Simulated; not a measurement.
# Fe2O4, r2SCAN: a self-consistent calculation at fixed positions

Program: an electronic-structure code (development build), plane waves with its own PAW datasets. The cell is a known structure type with other elements put in, at an estimated volume. It was generated, and needn't be a real material.

## Input

Lengths are in Å, energies in eV and positions fractional. Keys for the starting density, mixing and convergence are left out.

```yaml
crystal:
  lattice:
    - [4.55097563, 0.0, 0.0]
    - [0.0, 4.55097563, 0.0]
    - [0.0, 0.0, 2.99159146]
  atoms:
    - { symbol: Fe, position: [0.0, 0.0, 0.0], spin: 4.0 }
    - { symbol: Fe, position: [0.5, 0.5, 0.5], spin: 4.0 }
    - { symbol: O, position: [0.304, 0.304, 0.0] }
    - { symbol: O, position: [0.696, 0.696, 0.0] }
    - { symbol: O, position: [0.804, 0.196, 0.5] }
    - { symbol: O, position: [0.196, 0.804, 0.5] }
kpoints:
  mp_grid: { grid: [4, 4, 6], shift: [0.5, 0.5, 0.5] }
magnetization:
  spin_polarized: true
scf:
  occupations: { method: fermi_dirac, width: 0.0119 }
hamiltonian:
  pseudopotentials: { kind: paw }
  xc: r2scan
basis:
  ecutwfc: 500
```

## Result

- Free energy: -11243.5282 eV per cell, -1873.9214 eV per atom (its zero depends on the PAW datasets)
- Energy extrapolated to zero smearing: -11243.5282 eV per cell
- Valence electrons: 56
- k-points at the start of the run: 9
- Spin: collinear
- Total spin moment of the cell: about 8.0 μB

Electrons near each atom are the smooth valence density's integral over a sphere (radii in Å: Fe 1.40, O 0.95). The spheres may overlap, only waves up to 11 Å⁻¹ are summed, and the values aren't ionic charges. The spin moments are the program's own, from other spheres that don't overlap.

| Atom | Electrons | Spin moment, μB |
|---|---|---|
| Fe 1 | 16.17 | 3.35 |
| Fe 2 | 16.17 | 3.35 |
| O 3 | 5.66 | 0.17 |
| O 4 | 5.66 | 0.17 |
| O 5 | 5.66 | 0.17 |
| O 6 | 5.66 | 0.17 |

Long-wave Fourier components of the smooth valence density, as its integral over the cell times exp(-iG·r), in electrons:

| h k l | d, Å | Re | Im |
|---|---|---|---|
| 1 1 0 | 3.218 | 25.0 | 0.00 |
| 1 -1 0 | 3.218 | 25.0 | 0.00 |
| 0 1 1 | 2.500 | 14.7 | 0.00 |
| 0 1 -1 | 2.500 | 14.7 | 0.00 |
| 1 0 1 | 2.500 | 14.7 | 0.00 |
| 1 0 -1 | 2.500 | 14.7 | 0.00 |
| 0 2 0 | 2.276 | 7.71 | 0.00 |
| 2 0 0 | 2.276 | 7.71 | 0.00 |
| 1 1 1 | 2.191 | -12.0 | 0.00 |
| 1 1 -1 | 2.191 | -12.0 | 0.00 |
| 1 -1 1 | 2.191 | 12.0 | 0.00 |
| 1 -1 -1 | 2.191 | 12.0 | 0.00 |
| 1 2 0 | 2.035 | 7.30 | 0.00 |
| 1 -2 0 | 2.035 | -7.30 | 0.00 |

This state isn't known to be the ground state.
